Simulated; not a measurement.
# Mg2Ge2Ba, r2SCAN: a self-consistent calculation at fixed positions

Program: an electronic-structure code (development build), plane waves with its own PAW datasets. The cell is strained, with displaced atoms. It was generated, and needn't be a real material.

## Input

Lengths are in Å, energies in eV and positions fractional. Keys for the starting density, mixing and convergence are left out.

```yaml
crystal:
  lattice:
    - [-0.041249, 4.674724, -0.04025]
    - [4.691141, -0.041249, -0.027935]
    - [2.358832, 2.365563, -5.709085]
  atoms:
    - { symbol: Mg, position: [0.709902, 0.222581, 0.509296] }
    - { symbol: Mg, position: [0.244093, 0.765634, 0.469891] }
    - { symbol: Ge, position: [0.373608, 0.393967, 0.17379] }
    - { symbol: Ge, position: [0.610741, 0.648073, 0.72048] }
    - { symbol: Ba, position: [0.063007, 0.987522, 0.998341] }
kpoints:
  mp_grid: { grid: [4, 4, 3], shift: [0.0, 0.5, 0.0] }
magnetization:
  spin_polarized: false
scf:
  occupations: { method: fermi_dirac }
  lower_state_search: "off"
hamiltonian:
  pseudopotentials: { kind: paw }
  xc: r2scan
basis:
  ecutwfc: 500
```

## Result

- Free energy: -18425.2531 eV per cell, -3685.0506 eV per atom (its zero depends on the PAW datasets)
- Energy extrapolated to zero smearing: -18425.2346 eV per cell
- Valence electrons: 58
- k-points at the start of the run: 24
- Spin: not polarised

Electrons near each atom are the smooth valence density's integral over a sphere (radii in Å: Mg 1.40, Ge 1.40, Ba 1.40). The spheres may overlap, only waves up to 11 Å⁻¹ are summed, and the values aren't ionic charges.

| Atom | Electrons |
|---|---|
| Mg 1 | 8.97 |
| Mg 2 | 8.94 |
| Ge 3 | 12.98 |
| Ge 4 | 13.10 |
| Ba 5 | 7.42 |

Long-wave Fourier components of the smooth valence density, as the integral over the cell of the density times exp(-iG·r), in electrons:

| h k l | d, Å | Re | Im |
|---|---|---|---|
| 0 0 1 | 5.674 | -6.88 | 0.06 |
| 0 1 1 | 4.353 | -13.0 | -3.26 |
| 1 0 1 | 4.348 | -11.7 | -8.93 |
| 0 1 0 | 4.316 | -8.17 | 2.67 |
| 1 0 0 | 4.295 | -13.5 | -3.27 |
| 1 -1 0 | 3.341 | 9.06 | 0.27 |
| 1 1 1 | 3.282 | 9.15 | 0.22 |
| 1 0 2 | 2.966 | 12.6 | 5.84 |
| 0 1 2 | 2.962 | 9.54 | 4.63 |
| 0 1 -1 | 2.927 | 10.2 | -4.95 |
| 1 0 -1 | 2.916 | 16.7 | -4.05 |
| 1 -1 1 | 2.883 | 17.9 | 1.86 |
| 1 -1 -1 | 2.874 | 20.3 | -1.44 |
| 1 1 2 | 2.867 | 20.3 | 6.15 |

This state isn't known to be the ground state.
